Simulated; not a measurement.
# Ge4Cu8Ba, a composed functional: a self-consistent calculation at fixed positions

Program: an electronic-structure code (development build), plane waves with its own PAW datasets. The cell is a known structure type with other elements put in, at an estimated volume. It was generated, and needn't be a real material.

## Input

Lengths are in Å, energies in eV and positions fractional. Keys for the starting density, mixing and convergence are left out.

```yaml
crystal:
  lattice:
    - [0.0, 0.0, 3.859121]
    - [5.071191, -5.071191, 1.92956]
    - [5.071191, 5.071191, -1.92956]
  atoms:
    - { symbol: Ge, position: [0.4259, 0.8085, 0.6603] }
    - { symbol: Ge, position: [0.2344, 0.3397, 0.8085] }
    - { symbol: Ge, position: [0.5741, 0.1915, 0.3397] }
    - { symbol: Ge, position: [0.7656, 0.6603, 0.1915] }
    - { symbol: Cu, position: [0.664, 0.5626, 0.8906] }
    - { symbol: Cu, position: [0.2266, 0.1094, 0.5626] }
    - { symbol: Cu, position: [0.336, 0.4374, 0.1094] }
    - { symbol: Cu, position: [0.7734, 0.8906, 0.4374] }
    - { symbol: Cu, position: [0.3651, 0.6503, 0.3805] }
    - { symbol: Cu, position: [0.0154, 0.6195, 0.6503] }
    - { symbol: Cu, position: [0.6349, 0.3497, 0.6195] }
    - { symbol: Cu, position: [0.9846, 0.3805, 0.3497] }
    - { symbol: Ba, position: [0.0, 0.0, 0.0] }
kpoints:
  mp_grid: { grid: [5, 3, 3], shift: [0.5, 0.5, 0.5] }
magnetization:
  spin_polarized: false
scf:
  occupations: { method: fermi_dirac }
  lower_state_search: "off"
hamiltonian:
  pseudopotentials: { kind: paw }
  xc: { exchange: r2scan, correlation: pbe }
basis:
  ecutwfc: 500
```

## Result

- Free energy: -76219.0529 eV per cell, -5863.0041 eV per atom (its zero depends on the PAW datasets)
- Energy extrapolated to zero smearing: -76218.9602 eV per cell
- Valence electrons: 218
- k-points at the start of the run: 23
- Spin: not polarised

Electrons near each atom are the smooth valence density's integral over a sphere (radii in Å: Ge 1.40, Cu 1.40, Ba 1.40). The spheres may overlap, only waves up to 11 Å⁻¹ are summed, and the values aren't ionic charges.

| Atom | Electrons |
|---|---|
| Ge 1 | 13.38 |
| Ge 2 | 13.38 |
| Ge 3 | 13.38 |
| Ge 4 | 13.38 |
| Cu 5 | 18.88 |
| Cu 6 | 18.88 |
| Cu 7 | 18.88 |
| Cu 8 | 18.88 |
| Cu 9 | 18.91 |
| Cu 10 | 18.91 |
| Cu 11 | 18.91 |
| Cu 12 | 18.91 |
| Ba 13 | 7.38 |

Long-wave Fourier components of the smooth valence density, as its integral over the cell times exp(-iG·r), in electrons:

| h k l | d, Å | Re | Im |
|---|---|---|---|
| 0 0 1 | 7.172 | -49.4 | 0.00 |
| 0 1 0 | 7.172 | -49.4 | 0.00 |
| 0 1 -1 | 5.071 | -22.4 | 0.00 |
| 0 1 1 | 5.071 | -22.4 | 0.00 |
| 1 1 -1 | 3.607 | -13.5 | 0.00 |
| 1 0 0 | 3.607 | -13.5 | 0.00 |
| 1 0 -1 | 3.607 | -13.5 | 0.00 |
| 1 1 0 | 3.607 | -13.6 | 0.00 |
| 0 0 2 | 3.586 | 0.05 | 0.00 |
| 0 2 0 | 3.586 | 0.05 | 0.00 |
| 0 1 -2 | 3.207 | 26.4 | 0.00 |
| 0 1 2 | 3.207 | 23.9 | 0.00 |
| 0 2 -1 | 3.207 | 23.9 | 0.00 |
| 0 2 1 | 3.207 | 26.4 | 0.00 |

This state isn't known to be the ground state.
